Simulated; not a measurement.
# Se4Na4K4, r2SCAN with spin-orbit coupling: a self-consistent calculation at fixed positions

Program: an electronic-structure code (development build), plane waves with its own PAW datasets. The cell is strained, with displaced atoms. It was generated, and needn't be a real material.

## Input

Lengths are in Å, energies in eV and positions fractional. Keys for the starting density, mixing and convergence are left out.

```yaml
crystal:
  lattice:
    - [8.256542, 0.003818, -0.007501]
    - [0.002281, 4.936796, 0.000396]
    - [-0.008048, 0.000711, 8.852645]
  atoms:
    - { symbol: Se, position: [0.227288, 0.246831, 0.396529] }
    - { symbol: Se, position: [0.280646, 0.750179, 0.898431] }
    - { symbol: Se, position: [0.710025, 0.238273, 0.106391] }
    - { symbol: Se, position: [0.778745, 0.747973, 0.60486] }
    - { symbol: Na, position: [0.356451, 0.249554, 0.075684] }
    - { symbol: Na, position: [0.154891, 0.757365, 0.569037] }
    - { symbol: Na, position: [0.848385, 0.241002, 0.425913] }
    - { symbol: Na, position: [0.637697, 0.742307, 0.924134] }
    - { symbol: K, position: [0.477983, 0.252988, 0.682231] }
    - { symbol: K, position: [0.015647, 0.776756, 0.183396] }
    - { symbol: K, position: [0.986482, 0.255696, 0.821646] }
    - { symbol: K, position: [0.517448, 0.743346, 0.321881] }
kpoints:
  mp_grid: { grid: [2, 4, 2], shift: [0.0, 0.0, 0.5] }
magnetization:
  noncollinear: true
  spin_orbit: true
scf:
  occupations: { method: fermi_dirac }
hamiltonian:
  pseudopotentials: { kind: paw_fr }
  xc: r2scan
basis:
  ecutwfc: 500
```

## Result

- Free energy: -34037.0512 eV per cell, -2836.4209 eV per atom (its zero depends on the PAW datasets)
- Energy extrapolated to zero smearing: -34037.0512 eV per cell
- Valence electrons: 136
- k-points at the start of the run: 8
- Spin: spinor wavefunctions, with every site's spin moment under 0.01 μB

Electrons near each atom are the smooth valence density's integral over a sphere (radii in Å: Se 1.40, Na 1.40, K 1.40). The spheres may overlap, only waves up to 11 Å⁻¹ are summed, and the values aren't ionic charges.

| Atom | Electrons |
|---|---|
| Se 1 | 15.03 |
| Se 2 | 15.02 |
| Se 3 | 15.01 |
| Se 4 | 15.01 |
| Na 5 | 8.26 |
| Na 6 | 8.25 |
| Na 7 | 8.24 |
| Na 8 | 8.25 |
| K 9 | 7.83 |
| K 10 | 7.82 |
| K 11 | 7.82 |
| K 12 | 7.83 |

Long-wave Fourier components of the smooth valence density, as the integral over the cell of the density times exp(-iG·r), in electrons:

| h k l | d, Å | Re | Im |
|---|---|---|---|
| 0 0 1 | 8.853 | -0.24 | -0.52 |
| 1 0 0 | 8.257 | -2.84 | -0.91 |
| 1 0 -1 | 6.043 | -14.0 | -0.72 |
| 1 0 1 | 6.032 | -13.5 | 0.29 |
| 0 1 0 | 4.937 | 2.08 | -0.06 |
| 0 0 2 | 4.426 | 15.2 | 0.52 |
| 0 1 1 | 4.312 | -22.2 | -2.29 |
| 0 1 -1 | 4.311 | 22.6 | 2.01 |
| 1 1 0 | 4.239 | 1.58 | 0.93 |
| 1 -1 0 | 4.235 | 1.70 | -0.66 |
| 2 0 0 | 4.128 | -31.7 | -0.26 |
| 1 0 -2 | 3.904 | -28.5 | -1.64 |
| 1 0 2 | 3.898 | 27.1 | -0.84 |
| 1 1 -1 | 3.824 | 17.3 | 2.21 |

This state isn't known to be the ground state.
